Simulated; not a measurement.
# Er8, PBE: a self-consistent calculation at fixed positions

Program: an electronic-structure code (development build), plane waves with its own PAW datasets. The cell is strained, with displaced atoms. It was generated, and needn't be a real material.

## Input

Lengths are in Å, energies in eV and positions fractional. Keys for the starting density, mixing and convergence are left out.

```yaml
crystal:
  lattice:
    - [5.190602, 3.02157, -0.005559]
    - [-3.451855, 6.028336, 0.036122]
    - [1.713741, 3.039971, 5.455417]
  atoms:
    - { symbol: Er, position: [0.083708, 0.196252, 0.211006] }
    - { symbol: Er, position: [0.0443, 0.708754, 0.26639] }
    - { symbol: Er, position: [0.561273, 0.955655, 0.238897] }
    - { symbol: Er, position: [0.542051, 0.44389, 0.219091] }
    - { symbol: Er, position: [0.481784, 0.557406, 0.738212] }
    - { symbol: Er, position: [0.454626, 0.05014, 0.756481] }
    - { symbol: Er, position: [0.965653, 0.316158, 0.732988] }
    - { symbol: Er, position: [0.969687, 0.79379, 0.745572] }
kpoints:
  mp_grid: { grid: [4, 3, 4], shift: [0.0, 0.5, 0.5] }
magnetization:
  spin_polarized: false
scf:
  occupations: { method: fermi_dirac }
  lower_state_search: "off"
hamiltonian:
  pseudopotentials: { kind: paw }
  xc: pbe
basis:
  ecutwfc: 420
```

## Result

- Free energy: -96688.3090 eV per cell, -12086.0386 eV per atom (its zero depends on the PAW datasets)
- Energy extrapolated to zero smearing: -96686.2496 eV per cell
- Valence electrons: 176
- k-points at the start of the run: 24
- Spin: not polarised

Electrons near each atom are the smooth valence density's integral over a sphere (radii in Å: Er 1.40). The spheres may overlap, only waves up to 11 Å⁻¹ are summed, and the values aren't ionic charges.

| Atom | Electrons |
|---|---|
| Er 1 | 20.11 |
| Er 2 | 20.12 |
| Er 3 | 20.09 |
| Er 4 | 20.10 |
| Er 5 | 20.12 |
| Er 6 | 20.08 |
| Er 7 | 20.10 |
| Er 8 | 20.10 |

Long-wave Fourier components of the smooth valence density, as its integral over the cell times exp(-iG·r), in electrons:

| h k l | d, Å | Re | Im |
|---|---|---|---|
| 0 1 0 | 6.598 | -0.39 | 0.87 |
| 0 0 1 | 5.449 | 4.48 | 0.89 |
| 1 0 0 | 5.264 | -1.13 | -2.50 |
| 1 0 1 | 5.256 | -7.07 | 0.58 |
| 0 1 1 | 5.047 | 0.43 | -10.5 |
| 1 1 1 | 4.468 | 7.27 | -3.36 |
| 1 -1 0 | 4.440 | 3.54 | -6.52 |
| 1 1 0 | 3.853 | -5.19 | 0.23 |
| 1 -1 1 | 3.828 | 5.22 | -4.32 |
| 0 1 -1 | 3.675 | 4.07 | -2.06 |
| 0 2 1 | 3.319 | 3.62 | 0.84 |
| 0 2 0 | 3.299 | -0.07 | 1.05 |
| 1 1 2 | 3.159 | -6.78 | -6.83 |
| 1 -1 -1 | 3.153 | 4.02 | 5.63 |

This state isn't known to be the ground state.
